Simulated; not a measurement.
# V2O2, r2SCAN: a self-consistent calculation at fixed positions

Program: an electronic-structure code (development build), plane waves with its own PAW datasets. The cell is a known structure type with other elements put in, at an estimated volume. It was generated, and needn't be a real material.

## Input

Lengths are in Å, energies in eV and positions fractional. Keys for the starting density, mixing and convergence are left out.

```yaml
crystal:
  lattice:
    - [4.37747118, 2.18873559, 2.18873559]
    - [2.18873559, 4.37747118, 2.18873559]
    - [2.18873559, 2.18873559, 4.37747118]
  atoms:
    - { symbol: V, position: [0.0, 0.0, 0.0], spin: 3.0 }
    - { symbol: V, position: [0.5, 0.5, 0.5], spin: -3.0 }
    - { symbol: O, position: [0.25, 0.25, 0.25] }
    - { symbol: O, position: [0.75, 0.75, 0.75] }
kpoints:
  mp_grid: { grid: [7, 7, 7], shift: [0.0, 0.0, 0.0] }
magnetization:
  spin_polarized: true
scf:
  occupations: { method: fermi_dirac }
hamiltonian:
  pseudopotentials: { kind: paw }
  xc: r2scan
basis:
  ecutwfc: 500
```

## Result

- Free energy: -6974.7069 eV per cell, -1743.6767 eV per atom (its zero depends on the PAW datasets)
- Energy extrapolated to zero smearing: -6974.7068 eV per cell
- Valence electrons: 38
- k-points at the start of the run: 44
- Spin: collinear
- Total spin moment of the cell: about 0.0 μB

Electrons near each atom are the smooth valence density's integral over a sphere (radii in Å: V 1.40, O 0.95). The spheres may overlap, only waves up to 11 Å⁻¹ are summed, and the values aren't ionic charges. The spin moments are the program's own, from other spheres that don't overlap.

| Atom | Electrons | Spin moment, μB |
|---|---|---|
| V 1 | 12.25 | 2.21 |
| V 2 | 12.25 | -2.21 |
| O 3 | 5.76 | 0.00 |
| O 4 | 5.76 | 0.00 |

Long-wave Fourier components of the smooth valence density, as its integral over the cell times exp(-iG·r), in electrons:

| h k l | d, Å | Re | Im |
|---|---|---|---|
| 2 2 2 | 2.527 | 6.85 | 0.00 |
| 0 1 1 | 2.527 | 6.84 | 0.00 |
| 1 1 0 | 2.527 | 6.84 | 0.00 |
| 1 0 1 | 2.527 | 6.84 | 0.00 |
| 1 2 1 | 2.189 | 19.7 | 0.00 |
| 2 1 1 | 2.189 | 19.7 | 0.00 |
| 1 1 2 | 2.189 | 19.7 | 0.00 |
| 0 1 -1 | 1.548 | 11.9 | 0.00 |
| 1 0 -1 | 1.548 | 11.9 | 0.00 |
| 1 -1 0 | 1.548 | 11.9 | 0.00 |
| 2 3 3 | 1.548 | 11.9 | 0.00 |
| 3 2 3 | 1.548 | 11.9 | 0.00 |
| 3 3 2 | 1.548 | 11.9 | 0.00 |
| 3 4 3 | 1.320 | 3.22 | 0.00 |

This state isn't known to be the ground state.
